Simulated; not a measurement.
# Pd2H8Rb4, r2SCAN: a self-consistent calculation at fixed positions

Program: an electronic-structure code (development build), plane waves with its own PAW datasets. The cell matches entry 1539873 of the Crystallography Open Database, at 0.988 times its volume per atom.

## Input

Lengths are in Å, energies in eV and positions fractional. Keys for the starting density, mixing and convergence are left out.

```yaml
crystal:
  lattice:
    - [5.802899, 0.0, 0.0]
    - [0.0, 5.802899, 0.0]
    - [0.0, 0.0, 8.459864]
  atoms:
    - { symbol: Pd, position: [0.0, 0.0, 0.0] }
    - { symbol: Pd, position: [0.5, 0.5, 0.5] }
    - { symbol: H, position: [0.2023, 0.2023, 0.0] }
    - { symbol: H, position: [0.2977, 0.7023, 0.5] }
    - { symbol: H, position: [0.7977, 0.7977, 0.0] }
    - { symbol: H, position: [0.7023, 0.2977, 0.5] }
    - { symbol: H, position: [0.0, 0.0, 0.1971] }
    - { symbol: H, position: [0.5, 0.5, 0.6971] }
    - { symbol: H, position: [0.5, 0.5, 0.3029] }
    - { symbol: H, position: [0.0, 0.0, 0.8029] }
    - { symbol: Rb, position: [0.0, 0.5, 0.25] }
    - { symbol: Rb, position: [0.0, 0.5, 0.75] }
    - { symbol: Rb, position: [0.5, 0.0, 0.25] }
    - { symbol: Rb, position: [0.5, 0.0, 0.75] }
kpoints:
  mp_grid: { grid: [3, 3, 2], shift: [0.5, 0.5, 0.5] }
magnetization:
  spin_polarized: false
scf:
  occupations: { method: gaussian, width: 0.0134 }
  lower_state_search: "off"
hamiltonian:
  pseudopotentials: { kind: paw }
  xc: r2scan
basis:
  ecutwfc: 500
```

## Result

- Free energy: -27215.8370 eV per cell, -1943.9884 eV per atom (its zero depends on the PAW datasets)
- Energy extrapolated to zero smearing: -27215.8370 eV per cell
- Valence electrons: 80
- k-points at the start of the run: 3
- Spin: not polarised

Electrons near each atom are the smooth valence density's integral over a sphere (radii in Å: Pd 1.40, H 0.66, Rb 1.40). The spheres may overlap, only waves up to 11 Å⁻¹ are summed, and the values aren't ionic charges.

| Atom | Electrons |
|---|---|
| Pd 1 | 17.65 |
| Pd 2 | 17.65 |
| H 3 | 0.68 |
| H 4 | 0.68 |
| H 5 | 0.68 |
| H 6 | 0.68 |
| H 7 | 0.68 |
| H 8 | 0.68 |
| H 9 | 0.68 |
| H 10 | 0.68 |
| Rb 11 | 7.47 |
| Rb 12 | 7.47 |
| Rb 13 | 7.47 |
| Rb 14 | 7.47 |

Long-wave Fourier components of the smooth valence density, as its integral over the cell times exp(-iG·r), in electrons:

| h k l | d, Å | Re | Im |
|---|---|---|---|
| 0 1 1 | 4.785 | 32.5 | 0.00 |
| 0 1 -1 | 4.785 | 32.5 | 0.00 |
| 1 0 1 | 4.785 | 32.5 | 0.00 |
| 1 0 -1 | 4.785 | 32.5 | 0.00 |
| 0 0 2 | 4.230 | 5.95 | 0.00 |
| 1 1 0 | 4.103 | 9.35 | 0.00 |
| 1 -1 0 | 4.103 | 9.35 | 0.00 |
| 1 1 1 | 3.692 | -3.23 | 0.00 |
| 1 1 -1 | 3.692 | -3.23 | 0.00 |
| 1 -1 1 | 3.692 | 3.23 | 0.00 |
| 1 -1 -1 | 3.692 | 3.23 | 0.00 |
| 1 1 2 | 2.945 | 37.1 | 0.00 |
| 1 1 -2 | 2.945 | 37.1 | 0.00 |
| 1 -1 2 | 2.945 | 37.1 | 0.00 |

This state isn't known to be the ground state.
